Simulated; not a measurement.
# N6FeC6Ag3, BLYP: a self-consistent calculation at fixed positions

Program: an electronic-structure code (development build), plane waves with its own PAW datasets. The cell is disordered. It was generated, and needn't be a real material.

## Input

Lengths are in Å, energies in eV and positions fractional. Keys for the starting density, mixing and convergence are left out.

```yaml
crystal:
  lattice:
    - [8.376207, 0.653003, 0.900101]
    - [-0.102829, 5.774316, 0.295789]
    - [1.446711, -0.714812, 6.835679]
  atoms:
    - { symbol: "N", position: [0.275092, 0.614861, 0.349584] }
    - { symbol: "N", position: [0.434348, 0.727346, 0.87101] }
    - { symbol: "N", position: [0.371538, 0.227083, 0.225709] }
    - { symbol: "N", position: [0.704629, 0.646661, 0.51078] }
    - { symbol: "N", position: [0.99205, 0.719957, 0.391183] }
    - { symbol: "N", position: [0.113136, 0.370709, 0.195489] }
    - { symbol: Fe, position: [0.424469, 0.956948, 0.529137] }
    - { symbol: C, position: [0.599815, 0.039976, 0.959363] }
    - { symbol: C, position: [0.550459, 0.321124, 0.729102] }
    - { symbol: C, position: [0.121133, 0.077502, 0.430647] }
    - { symbol: C, position: [0.026211, 0.923312, 0.759912] }
    - { symbol: C, position: [0.909853, 0.397456, 0.591142] }
    - { symbol: C, position: [0.795814, 0.00336, 0.622418] }
    - { symbol: Ag, position: [0.187405, 0.450368, 0.767291] }
    - { symbol: Ag, position: [0.633868, 0.579084, 0.124145] }
    - { symbol: Ag, position: [0.847157, 0.06709, 0.189501] }
kpoints:
  mp_grid: { grid: [3, 3, 3], shift: [0.0, 0.5, 0.5] }
magnetization:
  spin_polarized: false
scf:
  occupations: { method: fermi_dirac }
  lower_state_search: "off"
hamiltonian:
  pseudopotentials: { kind: paw }
  xc: blyp
basis:
  ecutwfc: 420
```

## Result

- Free energy: -31064.4096 eV per cell, -1941.5256 eV per atom (its zero depends on the PAW datasets)
- Energy extrapolated to zero smearing: -31064.0385 eV per cell
- Valence electrons: 127
- k-points at the start of the run: 14
- Spin: not polarised

Electrons near each atom are the smooth valence density's integral over a sphere (radii in Å: N 1.02, Fe 1.40, C 1.06, Ag 1.40). The spheres may overlap, only waves up to 11 Å⁻¹ are summed, and the values aren't ionic charges.

| Atom | Electrons |
|---|---|
| N 1 | 4.09 |
| N 2 | 4.11 |
| N 3 | 4.11 |
| N 4 | 4.12 |
| N 5 | 4.10 |
| N 6 | 4.09 |
| Fe 7 | 14.67 |
| C 8 | 2.91 |
| C 9 | 2.89 |
| C 10 | 2.90 |
| C 11 | 2.91 |
| C 12 | 2.87 |
| C 13 | 2.93 |
| Ag 14 | 17.66 |
| Ag 15 | 17.67 |
| Ag 16 | 17.68 |

Long-wave Fourier components of the smooth valence density, as the integral over the cell of the density times exp(-iG·r), in electrons:

| h k l | d, Å | Re | Im |
|---|---|---|---|
| 1 0 0 | 8.031 | -5.74 | 1.79 |
| 0 0 1 | 6.679 | -4.71 | -9.45 |
| 1 0 1 | 6.136 | 22.3 | 12.4 |
| 0 1 0 | 5.753 | -3.13 | 1.61 |
| 1 1 0 | 4.879 | -4.67 | 0.09 |
| 0 1 -1 | 4.539 | -14.5 | 4.29 |
| 1 0 -1 | 4.505 | -24.8 | 14.8 |
| 1 -1 0 | 4.498 | 6.21 | 24.2 |
| 1 -1 1 | 4.211 | 13.8 | -5.10 |
| 0 1 1 | 4.198 | -14.1 | -14.7 |
| 1 1 1 | 4.182 | 5.16 | -12.1 |
| 2 0 1 | 4.025 | 4.44 | -14.7 |
| 2 0 0 | 4.015 | -5.13 | -2.35 |
| 1 1 -1 | 3.735 | 22.1 | 18.5 |

This state isn't known to be the ground state. Spin polarisation was switched off, and a magnetic state may lie much lower.
